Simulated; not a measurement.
# OCo3B2, r2SCAN: a self-consistent calculation at fixed positions

Program: an electronic-structure code (development build), plane waves with its own PAW datasets. The cell is a known structure type with other elements put in, then strained and with its atoms displaced. It was generated, and needn't be a real material.

## Input

Lengths are in Å, energies in eV and positions fractional. Keys for the starting density, mixing and convergence are left out.

```yaml
crystal:
  lattice:
    - [2.335237, 4.004909, 0.040518]
    - [-2.239708, 3.949755, 0.08121]
    - [-0.025462, 0.043977, 2.869064]
  atoms:
    - { symbol: O, position: [0.0141, 0.015988, 0.997445] }
    - { symbol: Co, position: [0.453358, 0.5509, 0.524159] }
    - { symbol: Co, position: [0.538092, 0.998557, 0.543534] }
    - { symbol: Co, position: [0.011577, 0.533444, 0.46562] }
    - { symbol: B, position: [0.327305, 0.373827, 0.965587] }
    - { symbol: B, position: [0.67449, 0.684207, 0.985886] }
kpoints:
  mp_grid: { grid: [5, 5, 6], shift: [0.5, 0.5, 0.0] }
magnetization:
  spin_polarized: false
scf:
  occupations: { method: fermi_dirac }
  lower_state_search: "off"
hamiltonian:
  pseudopotentials: { kind: paw }
  xc: r2scan
basis:
  ecutwfc: 500
```

## Result

- Free energy: -16268.1023 eV per cell, -2711.3504 eV per atom (its zero depends on the PAW datasets)
- Energy extrapolated to zero smearing: -16267.9633 eV per cell
- Valence electrons: 63
- k-points at the start of the run: 76
- Spin: not polarised

Electrons near each atom are the smooth valence density's integral over a sphere (radii in Å: O 0.95, Co 1.39, B 1.15). The spheres may overlap, only waves up to 11 Å⁻¹ are summed, and the values aren't ionic charges.

| Atom | Electrons |
|---|---|
| O 1 | 5.36 |
| Co 2 | 17.95 |
| Co 3 | 17.82 |
| Co 4 | 17.94 |
| B 5 | 3.72 |
| B 6 | 3.56 |

Long-wave Fourier components of the smooth valence density, as its integral over the cell times exp(-iG·r), in electrons:

| h k l | d, Å | Re | Im |
|---|---|---|---|
| 1 0 0 | 4.007 | -9.95 | -2.20 |
| 1 1 0 | 3.975 | -10.1 | 6.20 |
| 0 1 0 | 3.923 | -10.2 | 7.35 |
| 0 0 1 | 2.868 | -29.2 | 3.11 |
| 1 1 1 | 2.361 | 12.3 | -4.66 |
| 0 1 1 | 2.350 | 12.8 | -2.34 |
| 1 0 -1 | 2.333 | 12.9 | 7.97 |
| 1 0 1 | 2.332 | 12.3 | -5.78 |
| 2 1 0 | 2.318 | -5.74 | -5.27 |
| 1 1 -1 | 2.292 | 12.3 | -6.46 |
| 1 -1 0 | 2.287 | -6.98 | 7.72 |
| 0 1 -1 | 2.282 | 12.6 | -9.24 |
| 1 2 0 | 2.269 | -6.17 | -0.90 |
| 2 0 0 | 2.003 | 28.4 | -1.03 |

This state isn't known to be the ground state.
